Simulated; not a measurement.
# GaMn3C, LDA with spin-orbit coupling: a self-consistent calculation at fixed positions

Program: an electronic-structure code (development build), plane waves with its own PAW datasets. The cell matches entry 1008110 of the Crystallography Open Database, at 0.989 times its volume per atom.

## Input

Lengths are in Å, energies in eV and positions fractional. Keys for the starting density, mixing and convergence are left out.

```yaml
crystal:
  lattice:
    - [3.881328, 0.0, 0.0]
    - [0.0, 3.881328, 0.0]
    - [0.0, 0.0, 3.881328]
  atoms:
    - { symbol: Ga, position: [0.0, 0.0, 0.0] }
    - { symbol: Mn, position: [0.0, 0.5, 0.5] }
    - { symbol: Mn, position: [0.5, 0.0, 0.5] }
    - { symbol: Mn, position: [0.5, 0.5, 0.0] }
    - { symbol: C, position: [0.5, 0.5, 0.5] }
kpoints:
  mp_grid: { grid: [5, 5, 5], shift: [0.5, 0.5, 0.5] }
magnetization:
  noncollinear: true
  spin_orbit: true
scf:
  occupations: { method: methfessel_paxton, width: 0.0211 }
hamiltonian:
  pseudopotentials: { kind: paw_fr }
  xc: lda
basis:
  ecutwfc: 420
```

## Result

- Free energy: -15474.0772 eV per cell, -3094.8154 eV per atom (its zero depends on the PAW datasets)
- Energy extrapolated to zero smearing: -15474.0769 eV per cell
- Valence electrons: 62
- k-points at the start of the run: 10
- Spin: spinor wavefunctions, with every site's spin moment under 0.01 μB

Electrons near each atom are the smooth valence density's integral over a sphere (radii in Å: Ga 1.40, Mn 1.40, C 1.06). The spheres may overlap, only waves up to 11 Å⁻¹ are summed, and the values aren't ionic charges.

| Atom | Electrons |
|---|---|
| Ga 1 | 12.20 |
| Mn 2 | 15.06 |
| Mn 3 | 15.06 |
| Mn 4 | 15.06 |
| C 5 | 4.26 |

Long-wave Fourier components of the smooth valence density, as its integral over the cell times exp(-iG·r), in electrons:

| h k l | d, Å | Re | Im |
|---|---|---|---|
| 0 0 1 | 3.881 | -4.54 | 0.00 |
| 0 1 0 | 3.881 | -4.54 | 0.00 |
| 1 0 0 | 3.881 | -4.54 | 0.00 |
| 0 1 1 | 2.744 | 0.93 | 0.00 |
| 0 1 -1 | 2.744 | 0.93 | 0.00 |
| 1 0 1 | 2.744 | 0.93 | 0.00 |
| 1 0 -1 | 2.744 | 0.93 | 0.00 |
| 1 1 0 | 2.744 | 0.93 | 0.00 |
| 1 -1 0 | 2.744 | 0.93 | 0.00 |
| 1 1 1 | 2.241 | 30.9 | 0.00 |
| 1 1 -1 | 2.241 | 30.9 | 0.00 |
| 1 -1 1 | 2.241 | 30.9 | 0.00 |
| 1 -1 -1 | 2.241 | 30.9 | 0.00 |
| 0 0 2 | 1.941 | 29.5 | 0.00 |

A later search on this cell and these settings reached a state 100 meV per atom lower, so the state above isn't the ground state.
